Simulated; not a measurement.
# La2Au2Ge2Hg2Se2, r2SCAN: a self-consistent calculation at fixed positions

Program: an electronic-structure code (development build), plane waves with its own PAW datasets. The cell is a stack of two films. It was generated, and needn't be a real material.

## Input

Lengths are in Å, energies in eV and positions fractional. Keys for the starting density, mixing and convergence are left out.

```yaml
crystal:
  lattice:
    - [7.641062, -0.020099, 0.057171]
    - [-0.011605, 4.482901, 0.181771]
    - [0.065066, 0.358299, 8.910772]
  atoms:
    - { symbol: La, position: [0.30073, 0.921946, 0.075287] }
    - { symbol: La, position: [0.79122, 0.926781, 0.084121] }
    - { symbol: Au, position: [0.528983, 0.950393, 0.396919] }
    - { symbol: Au, position: [0.026486, 0.456795, 0.233206] }
    - { symbol: Ge, position: [0.066198, 0.926669, 0.401423] }
    - { symbol: Ge, position: [0.551229, 0.446429, 0.246512] }
    - { symbol: Hg, position: [0.828919, 0.373941, 0.829924] }
    - { symbol: Hg, position: [0.334477, 0.857433, 0.680505] }
    - { symbol: Se, position: [0.224753, 0.379485, 0.809467] }
    - { symbol: Se, position: [0.719573, 0.875068, 0.697269] }
kpoints:
  mp_grid: { grid: [3, 4, 2], shift: [0.5, 0.5, 0.5] }
magnetization:
  spin_polarized: false
scf:
  occupations: { method: gaussian, width: 0.0313 }
  lower_state_search: "off"
hamiltonian:
  pseudopotentials: { kind: paw }
  xc: r2scan
basis:
  ecutwfc: 500
```

## Result

- Free energy: -86075.9650 eV per cell, -8607.5965 eV per atom (its zero depends on the PAW datasets)
- Energy extrapolated to zero smearing: -86075.9626 eV per cell
- Valence electrons: 160
- k-points at the start of the run: 12
- Spin: not polarised

Electrons near each atom are the smooth valence density's integral over a sphere (radii in Å: La 1.40, Au 1.40, Ge 1.40, Hg 1.40, Se 1.40). The spheres may overlap, only waves up to 11 Å⁻¹ are summed, and the values aren't ionic charges.

| Atom | Electrons |
|---|---|
| La 1 | 8.09 |
| La 2 | 8.18 |
| Au 3 | 17.79 |
| Au 4 | 17.85 |
| Ge 5 | 12.54 |
| Ge 6 | 12.86 |
| Hg 7 | 18.66 |
| Hg 8 | 18.56 |
| Se 9 | 15.04 |
| Se 10 | 14.92 |

Long-wave Fourier components of the smooth valence density, as its integral over the cell times exp(-iG·r), in electrons:

| h k l | d, Å | Re | Im |
|---|---|---|---|
| 0 0 1 | 8.888 | -4.59 | 3.34 |
| 1 0 0 | 7.640 | -1.98 | -0.39 |
| 1 0 1 | 5.838 | 14.8 | 3.23 |
| 1 0 -1 | 5.751 | 13.6 | 7.72 |
| 0 1 0 | 4.472 | 9.02 | 9.00 |
| 0 0 2 | 4.444 | -50.4 | 12.7 |
| 0 1 1 | 4.131 | -28.2 | -15.4 |
| 0 1 -1 | 3.871 | -25.9 | -23.9 |
| 1 -1 0 | 3.870 | -24.7 | 12.4 |
| 1 0 2 | 3.867 | -5.60 | 6.56 |
| 1 1 0 | 3.849 | -16.8 | -16.1 |
| 2 0 0 | 3.820 | -5.64 | -1.34 |
| 1 0 -2 | 3.817 | 0.66 | -9.96 |
| 1 1 1 | 3.636 | 9.33 | -5.17 |

This state isn't known to be the ground state.
